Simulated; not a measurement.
# Mn2F4, PBE +U: a self-consistent calculation at fixed positions

Program: an electronic-structure code (development build), plane waves with its own PAW datasets. The cell is a known structure type with other elements put in, at an estimated volume. It was generated, and needn't be a real material.

## Input

Lengths are in Å, energies in eV and positions fractional. Keys for the starting density, mixing and convergence are left out.

```yaml
crystal:
  lattice:
    - [4.586334, 0.0, 0.0]
    - [0.0, 4.586334, 0.0]
    - [0.0, 0.0, 3.055346]
  atoms:
    - { symbol: Mn, position: [0.0, 0.0, 0.0], spin: 4.5 }
    - { symbol: Mn, position: [0.5, 0.5, 0.5], spin: -4.5 }
    - { symbol: F, position: [0.3035, 0.3035, 0.0], spin: 0.0 }
    - { symbol: F, position: [0.1965, 0.8035, 0.5], spin: 0.0 }
    - { symbol: F, position: [0.6965, 0.6965, 0.0], spin: 0.0 }
    - { symbol: F, position: [0.8035, 0.1965, 0.5], spin: 0.0 }
kpoints:
  mp_grid: { grid: [4, 4, 6], shift: [0.5, 0.5, 0.0] }
magnetization:
  spin_polarized: true
scf:
  occupations: { method: fermi_dirac }
hamiltonian:
  pseudopotentials: { kind: paw }
  xc: pbe
  hubbard:
    projectors: all-electron-ortho-atomic
    sites:
      - { species: Mn, l: d, u_eff: 4.49 }
      - { species: F, l: p, u_eff: 0.0 }
    v: [{ species: [Mn, F], l: [d, p], v: 1.3, r_cut: 2.362 }]
basis:
  ecutwfc: 420
```

## Result

- Free energy: -11031.7736 eV per cell, -1838.6289 eV per atom (its zero depends on the PAW datasets)
- Energy extrapolated to zero smearing: -11031.7736 eV per cell
- Valence electrons: 58
- k-points at the start of the run: 24
- Spin: collinear
- Total spin moment of the cell: about 0.0 μB

Electrons near each atom are the smooth valence density's integral over a sphere (radii in Å: Mn 1.40, F 0.96). The spheres may overlap, only waves up to 11 Å⁻¹ are summed, and the values aren't ionic charges. The spin moments are the program's own, from other spheres that don't overlap.

| Atom | Electrons | Spin moment, μB |
|---|---|---|
| Mn 1 | 14.89 | 4.02 |
| Mn 2 | 14.89 | -4.02 |
| F 3 | 6.82 | -0.04 |
| F 4 | 6.82 | 0.04 |
| F 5 | 6.82 | -0.04 |
| F 6 | 6.82 | 0.04 |

Long-wave Fourier components of the smooth valence density, as its integral over the cell times exp(-iG·r), in electrons:

| h k l | d, Å | Re | Im |
|---|---|---|---|
| 1 1 0 | 3.243 | 24.1 | 0.00 |
| 1 -1 0 | 3.243 | 24.1 | 0.00 |
| 0 1 1 | 2.543 | 12.1 | 0.00 |
| 0 1 -1 | 2.543 | 12.1 | 0.00 |
| 1 0 1 | 2.543 | 12.1 | 0.00 |
| 1 0 -1 | 2.543 | 12.1 | 0.00 |
| 0 2 0 | 2.293 | 3.03 | 0.00 |
| 2 0 0 | 2.293 | 3.03 | 0.00 |
| 1 1 1 | 2.224 | -15.9 | 0.00 |
| 1 1 -1 | 2.224 | -15.9 | 0.00 |
| 1 -1 1 | 2.224 | 15.9 | 0.00 |
| 1 -1 -1 | 2.224 | 15.9 | 0.00 |
| 1 2 0 | 2.051 | 9.71 | 0.00 |
| 1 -2 0 | 2.051 | -9.71 | 0.00 |

This state isn't known to be the ground state.
